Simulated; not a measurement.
# Hg5Cl8S2, r2SCAN: a self-consistent calculation at fixed positions

Program: an electronic-structure code (development build), plane waves with its own PAW datasets. The cell is a known structure type with other elements put in, then strained and with its atoms displaced. It was generated, and needn't be a real material.

## Input

Lengths are in Å, energies in eV and positions fractional. Keys for the starting density, mixing and convergence are left out.

```yaml
crystal:
  lattice:
    - [0.081572, 7.311895, 0.164676]
    - [6.197487, -3.584479, -0.018184]
    - [3.922191, -0.138743, -8.230117]
  atoms:
    - { symbol: Hg, position: [0.12485, 0.243676, 0.576453] }
    - { symbol: Hg, position: [0.885141, 0.765836, 0.406079] }
    - { symbol: Hg, position: [0.50747, 0.501128, 0.002161] }
    - { symbol: Hg, position: [0.978027, 0.484829, 0.99658] }
    - { symbol: Hg, position: [0.520037, 0.009752, 0.98939] }
    - { symbol: Cl, position: [0.748955, 0.00857, 0.49162] }
    - { symbol: Cl, position: [0.244611, 0.999533, 0.494548] }
    - { symbol: Cl, position: [0.465976, 0.398355, 0.709387] }
    - { symbol: Cl, position: [0.072251, 0.622138, 0.295018] }
    - { symbol: Cl, position: [0.535148, 0.610725, 0.290798] }
    - { symbol: Cl, position: [0.919456, 0.38666, 0.714187] }
    - { symbol: Cl, position: [0.951936, 0.887492, 0.853376] }
    - { symbol: Cl, position: [0.051013, 0.096381, 0.148733] }
    - { symbol: S, position: [0.627844, 0.247063, 0.123372] }
    - { symbol: S, position: [0.374051, 0.746062, 0.876746] }
kpoints:
  mp_grid: { grid: [3, 3, 2], shift: [0.5, 0.0, 0.5] }
magnetization:
  spin_polarized: false
scf:
  occupations: { method: fermi_dirac }
  lower_state_search: "off"
hamiltonian:
  pseudopotentials: { kind: paw }
  xc: r2scan
basis:
  ecutwfc: 500
```

## Result

- Free energy: -79624.8693 eV per cell, -5308.3246 eV per atom (its zero depends on the PAW datasets)
- Energy extrapolated to zero smearing: -79624.6749 eV per cell
- Valence electrons: 168
- k-points at the start of the run: 9
- Spin: not polarised

Electrons near each atom are the smooth valence density's integral over a sphere (radii in Å: Hg 1.40, Cl 1.28, S 1.32). The spheres may overlap, only waves up to 11 Å⁻¹ are summed, and the values aren't ionic charges.

| Atom | Electrons |
|---|---|
| Hg 1 | 18.34 |
| Hg 2 | 18.47 |
| Hg 3 | 18.68 |
| Hg 4 | 18.59 |
| Hg 5 | 18.72 |
| Cl 6 | 6.09 |
| Cl 7 | 6.12 |
| Cl 8 | 6.13 |
| Cl 9 | 6.15 |
| Cl 10 | 6.14 |
| Cl 11 | 6.13 |
| Cl 12 | 6.18 |
| Cl 13 | 6.22 |
| S 14 | 5.59 |
| S 15 | 5.44 |

Long-wave Fourier components of the smooth valence density, as its integral over the cell times exp(-iG·r), in electrons:

| h k l | d, Å | Re | Im |
|---|---|---|---|
| 0 0 1 | 8.264 | 19.7 | -0.85 |
| 1 0 0 | 6.250 | 11.6 | 4.90 |
| 1 -1 0 | 6.029 | 11.4 | -1.18 |
| 0 1 1 | 5.991 | -1.11 | -2.37 |
| 0 1 0 | 5.656 | -11.6 | -1.96 |
| 1 -1 -1 | 5.620 | -25.1 | 2.05 |
| 1 0 1 | 5.530 | -25.3 | 4.45 |
| 1 0 -1 | 4.574 | -43.9 | 8.28 |
| 1 -1 1 | 4.358 | -43.4 | -3.77 |
| 0 1 2 | 4.313 | -40.4 | -2.81 |
| 0 0 2 | 4.132 | 50.1 | 5.21 |
| 0 1 -1 | 3.954 | -35.2 | -0.27 |
| 1 -1 -2 | 3.920 | -20.9 | 4.24 |
| 1 0 2 | 3.805 | -20.5 | 3.22 |

This state isn't known to be the ground state.
